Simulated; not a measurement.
# Rb4Sb4Zn2, a composed functional: a self-consistent calculation at fixed positions

Program: an electronic-structure code (development build), plane waves with its own PAW datasets. The cell is a known structure type with other elements put in, at an estimated volume. It was generated, and needn't be a real material.

## Input

Lengths are in Å, energies in eV and positions fractional. Keys for the starting density, mixing and convergence are left out.

```yaml
crystal:
  lattice:
    - [0.0, 0.0, 7.073405]
    - [7.18195, -3.654699, 3.536702]
    - [7.18195, 3.654699, -3.536702]
  atoms:
    - { symbol: Rb, position: [0.29777, 0.06494, 0.66048] }
    - { symbol: Rb, position: [0.70223, 0.93506, 0.33952] }
    - { symbol: Rb, position: [0.20223, 0.66048, 0.06494] }
    - { symbol: Rb, position: [0.79777, 0.33952, 0.93506] }
    - { symbol: Sb, position: [0.29336, 0.81765, 0.40437] }
    - { symbol: Sb, position: [0.70664, 0.18235, 0.59563] }
    - { symbol: Sb, position: [0.20664, 0.40437, 0.81765] }
    - { symbol: Sb, position: [0.79336, 0.59563, 0.18235] }
    - { symbol: Zn, position: [0.25, 0.5, 0.5] }
    - { symbol: Zn, position: [0.75, 0.5, 0.5] }
kpoints:
  mp_grid: { grid: [4, 3, 3], shift: [0.0, 0.0, 0.0] }
magnetization:
  spin_polarized: false
scf:
  occupations: { method: fermi_dirac }
  lower_state_search: "off"
hamiltonian:
  pseudopotentials: { kind: paw }
  xc: { exchange: b88, correlation: pbe }
basis:
  ecutwfc: 420
```

## Result

- Free energy: -45798.8565 eV per cell, -4579.8856 eV per atom (its zero depends on the PAW datasets)
- Energy extrapolated to zero smearing: -45798.6905 eV per cell
- Valence electrons: 120
- k-points at the start of the run: 14
- Spin: not polarised

Electrons near each atom are the smooth valence density's integral over a sphere (radii in Å: Rb 1.40, Sb 1.40, Zn 1.40). The spheres may overlap, only waves up to 11 Å⁻¹ are summed, and the values aren't ionic charges.

| Atom | Electrons |
|---|---|
| Rb 1 | 7.48 |
| Rb 2 | 7.48 |
| Rb 3 | 7.48 |
| Rb 4 | 7.48 |
| Sb 5 | 13.05 |
| Sb 6 | 13.05 |
| Sb 7 | 13.05 |
| Sb 8 | 13.05 |
| Zn 9 | 11.13 |
| Zn 10 | 11.13 |

Long-wave Fourier components of the smooth valence density, as its integral over the cell times exp(-iG·r), in electrons:

| h k l | d, Å | Re | Im |
|---|---|---|---|
| 0 1 1 | 7.182 | 27.1 | 0.00 |
| 0 0 1 | 6.514 | -27.2 | 0.00 |
| 0 1 0 | 6.514 | -27.2 | 0.00 |
| 1 1 1 | 4.149 | -20.5 | 0.00 |
| 1 0 -2 | 4.149 | -20.5 | 0.00 |
| 1 2 0 | 4.149 | 20.5 | 0.00 |
| 1 -1 -1 | 4.149 | 20.5 | 0.00 |
| 0 2 1 | 4.005 | -18.9 | 0.00 |
| 0 1 2 | 4.005 | -18.9 | 0.00 |
| 0 1 -1 | 3.655 | -33.8 | 0.00 |
| 0 2 2 | 3.591 | -39.1 | 0.00 |
| 2 1 -1 | 3.537 | 42.1 | 0.00 |
| 0 0 2 | 3.257 | 14.2 | 0.00 |
| 0 2 0 | 3.257 | 14.2 | 0.00 |

This state isn't known to be the ground state.
